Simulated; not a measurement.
# Ag2, r2SCAN: a self-consistent calculation at fixed positions

Program: an electronic-structure code (development build), plane waves with its own PAW datasets. The cell is a known structure type with other elements put in, at an estimated volume. It was generated, and needn't be a real material.

## Input

Lengths are in Å, energies in eV and positions fractional. Keys for the starting density, mixing and convergence are left out.

```yaml
crystal:
  lattice:
    - [4.67263836, 0.73345973, 2.01925006]
    - [-1.6244538, 0.97575407, 2.06645968]
    - [0.05473573, -1.71310354, 2.00211979]
  atoms:
    - { symbol: Ag, position: [0.960902, 0.912741, 0.071295] }
    - { symbol: Ag, position: [0.523291, 0.519445, 0.992996] }
kpoints:
  mp_grid: { grid: [4, 7, 7], shift: [0.0, 0.0, 0.0] }
magnetization:
  spin_polarized: false
scf:
  occupations: { method: gaussian, width: 0.065 }
  lower_state_search: "off"
hamiltonian:
  pseudopotentials: { kind: paw }
  xc: r2scan
basis:
  ecutwfc: 500
```

## Result

- Free energy: -15207.1022 eV per cell, -7603.5511 eV per atom (its zero depends on the PAW datasets)
- Energy extrapolated to zero smearing: -15207.1021 eV per cell
- Valence electrons: 38
- k-points at the start of the run: 99
- Spin: not polarised

Electrons near each atom are the smooth valence density's integral over a sphere (radii in Å: Ag 1.40). The spheres may overlap, only waves up to 11 Å⁻¹ are summed, and the values aren't ionic charges.

| Atom | Electrons |
|---|---|
| Ag 1 | 18.31 |
| Ag 2 | 18.31 |

Long-wave Fourier components of the smooth valence density, as its integral over the cell times exp(-iG·r), in electrons:

| h k l | d, Å | Re | Im |
|---|---|---|---|
| 1 0 0 | 4.809 | -0.31 | 6.24 |
| 1 -1 0 | 2.570 | 21.7 | -3.58 |
| 0 1 0 | 2.548 | -1.54 | 7.12 |
| 1 0 1 | 2.448 | -0.16 | -1.03 |
| 2 0 0 | 2.405 | 19.1 | 1.91 |
| 0 0 1 | 2.376 | 19.5 | -4.00 |
| 0 1 1 | 2.205 | -0.02 | 1.69 |
| 2 -1 0 | 2.062 | 0.12 | 1.02 |
| 1 1 1 | 2.036 | 16.4 | 1.00 |
| 2 0 1 | 2.029 | 16.8 | -1.73 |
| 1 1 0 | 2.028 | 14.2 | 3.82 |
| 1 -1 -1 | 1.974 | 16.3 | 0.63 |
| 1 0 -1 | 1.910 | -1.68 | 6.52 |
| 2 1 1 | 1.659 | -0.63 | 5.72 |

This state isn't known to be the ground state.
